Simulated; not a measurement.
# Fe3Sn, r2SCANh: a self-consistent calculation at fixed positions

Program: an electronic-structure code (development build), plane waves with its own PAW datasets. The cell matches entry 1523367 of the Crystallography Open Database, at 0.974 times its volume per atom.

## Input

Lengths are in Å, energies in eV and positions fractional. Keys for the starting density, mixing and convergence are left out.

```yaml
crystal:
  lattice:
    - [3.838733, 0.0, 0.0]
    - [0.0, 3.838733, 0.0]
    - [0.0, 0.0, 3.838733]
  atoms:
    - { symbol: Fe, position: [0.0, 0.5, 0.5] }
    - { symbol: Fe, position: [0.5, 0.0, 0.5] }
    - { symbol: Fe, position: [0.5, 0.5, 0.0] }
    - { symbol: Sn, position: [0.0, 0.0, 0.0] }
kpoints:
  mp_grid: { grid: [3, 3, 3], shift: [0, 0, 0] }
magnetization:
  spin_polarized: false
scf:
  occupations: { method: fermi_dirac }
hamiltonian:
  pseudopotentials: { kind: paw }
  xc: r2scanh
basis:
  ecutwfc: 500
```

## Result

The hybrid ran on the mesh above. Its free energy and density were then corrected to a 5×5×5 mesh, by adding the change that an r2SCAN run showed between the two meshes.

- Free energy: -19487.0984 eV per cell, -4871.7746 eV per atom (its zero depends on the PAW datasets)
- Valence electrons: 62
- k-points at the start of the run: 4
- Spin: not polarised

Electrons near each atom are the smooth valence density's integral over a sphere (radii in Å: Fe 1.40, Sn 1.40). The spheres may overlap, only waves up to 11 Å⁻¹ are summed, and the values aren't ionic charges.

| Atom | Electrons |
|---|---|
| Fe 1 | 15.70 |
| Fe 2 | 15.70 |
| Fe 3 | 15.70 |
| Sn 4 | 12.57 |

Long-wave Fourier components of the smooth valence density, as the integral over the cell of the density times exp(-iG·r), in electrons:

| h k l | d, Å | Re | Im |
|---|---|---|---|
| 0 0 1 | 3.839 | -3.19 | 0.00 |
| 0 1 0 | 3.839 | -3.19 | 0.00 |
| 1 0 0 | 3.839 | -3.19 | 0.00 |
| 0 1 1 | 2.714 | -3.27 | 0.00 |
| 0 1 -1 | 2.714 | -3.27 | 0.00 |
| 1 0 1 | 2.714 | -3.27 | 0.00 |
| 1 0 -1 | 2.714 | -3.27 | 0.00 |
| 1 1 0 | 2.714 | -3.27 | 0.00 |
| 1 -1 0 | 2.714 | -3.27 | 0.00 |
| 1 1 1 | 2.216 | 33.5 | 0.00 |
| 1 1 -1 | 2.216 | 33.5 | 0.00 |
| 1 -1 1 | 2.216 | 33.5 | 0.00 |
| 1 -1 -1 | 2.216 | 33.5 | 0.00 |
| 0 0 2 | 1.919 | 29.1 | 0.00 |

This state isn't known to be the ground state. Spin polarisation was switched off, and a magnetic state may lie much lower.
